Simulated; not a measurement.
# Mo2MnSe2O6, a composed functional: a self-consistent calculation at fixed positions

Program: an electronic-structure code (development build), plane waves with its own PAW datasets. The cell is a known structure type with other elements put in, then strained and with its atoms displaced. It was generated, and needn't be a real material.

## Input

Lengths are in Å, energies in eV and positions fractional. Keys for the starting density, mixing and convergence are left out.

```yaml
crystal:
  lattice:
    - [2.522732, 4.372014, 0.003316]
    - [-2.52512, 4.373393, 0.008233]
    - [-0.004652, -2.907746, 5.575685]
  atoms:
    - { symbol: Mo, position: [0.194448, 0.192723, 0.580766] }
    - { symbol: Mo, position: [0.804668, 0.813135, 0.422478] }
    - { symbol: Mn, position: [0.001117, 0.007626, 0.997483] }
    - { symbol: Se, position: [0.630643, 0.623087, 0.88396] }
    - { symbol: Se, position: [0.378375, 0.373265, 0.116445] }
    - { symbol: O, position: [0.748916, 0.277606, 0.775992] }
    - { symbol: O, position: [0.758729, 0.745213, 0.769765] }
    - { symbol: O, position: [0.271278, 0.757686, 0.765515] }
    - { symbol: O, position: [0.249737, 0.73, 0.235348] }
    - { symbol: O, position: [0.726722, 0.246461, 0.227208] }
    - { symbol: O, position: [0.254293, 0.252706, 0.231675] }
kpoints:
  mp_grid: { grid: [4, 4, 3], shift: [0.0, 0.0, 0.0] }
magnetization:
  spin_polarized: false
scf:
  occupations: { method: tetrahedron }
  lower_state_search: "off"
hamiltonian:
  pseudopotentials: { kind: paw }
  xc: { exchange: slater, correlation: pbe }
basis:
  ecutwfc: 420
```

## Result

- Free energy: -27361.9018 eV per cell, -2487.4456 eV per atom (its zero depends on the PAW datasets)
- Valence electrons: 111
- k-points at the start of the run: 26
- Spin: not polarised

Electrons near each atom are the smooth valence density's integral over a sphere (radii in Å: Mo 1.40, Mn 1.40, Se 1.40, O 0.95). The spheres may overlap, only waves up to 11 Å⁻¹ are summed, and the values aren't ionic charges.

| Atom | Electrons |
|---|---|
| Mo 1 | 12.27 |
| Mo 2 | 12.27 |
| Mn 3 | 15.42 |
| Se 4 | 19.23 |
| Se 5 | 19.30 |
| O 6 | 6.08 |
| O 7 | 5.91 |
| O 8 | 5.94 |
| O 9 | 5.94 |
| O 10 | 6.04 |
| O 11 | 5.95 |

Long-wave Fourier components of the smooth valence density, as its integral over the cell times exp(-iG·r), in electrons:

| h k l | d, Å | Re | Im |
|---|---|---|---|
| 0 0 1 | 5.580 | 17.7 | 0.36 |
| 0 1 0 | 4.234 | 0.44 | -0.90 |
| 1 0 0 | 4.229 | 0.08 | 0.41 |
| 1 1 -1 | 4.228 | 0.10 | -0.58 |
| 1 1 0 | 3.880 | 6.90 | -0.34 |
| 1 0 -1 | 3.875 | 6.06 | -0.23 |
| 0 1 -1 | 3.871 | 5.46 | -1.02 |
| 0 1 1 | 3.028 | -18.1 | -1.19 |
| 1 0 1 | 3.022 | -17.5 | 1.61 |
| 1 1 -2 | 3.019 | -17.5 | -0.81 |
| 0 0 2 | 2.790 | -3.75 | 0.42 |
| 1 1 1 | 2.662 | 39.3 | -1.00 |
| 1 0 -2 | 2.658 | 38.0 | -0.26 |
| 0 1 -2 | 2.654 | 37.8 | -0.65 |

This state isn't known to be the ground state.
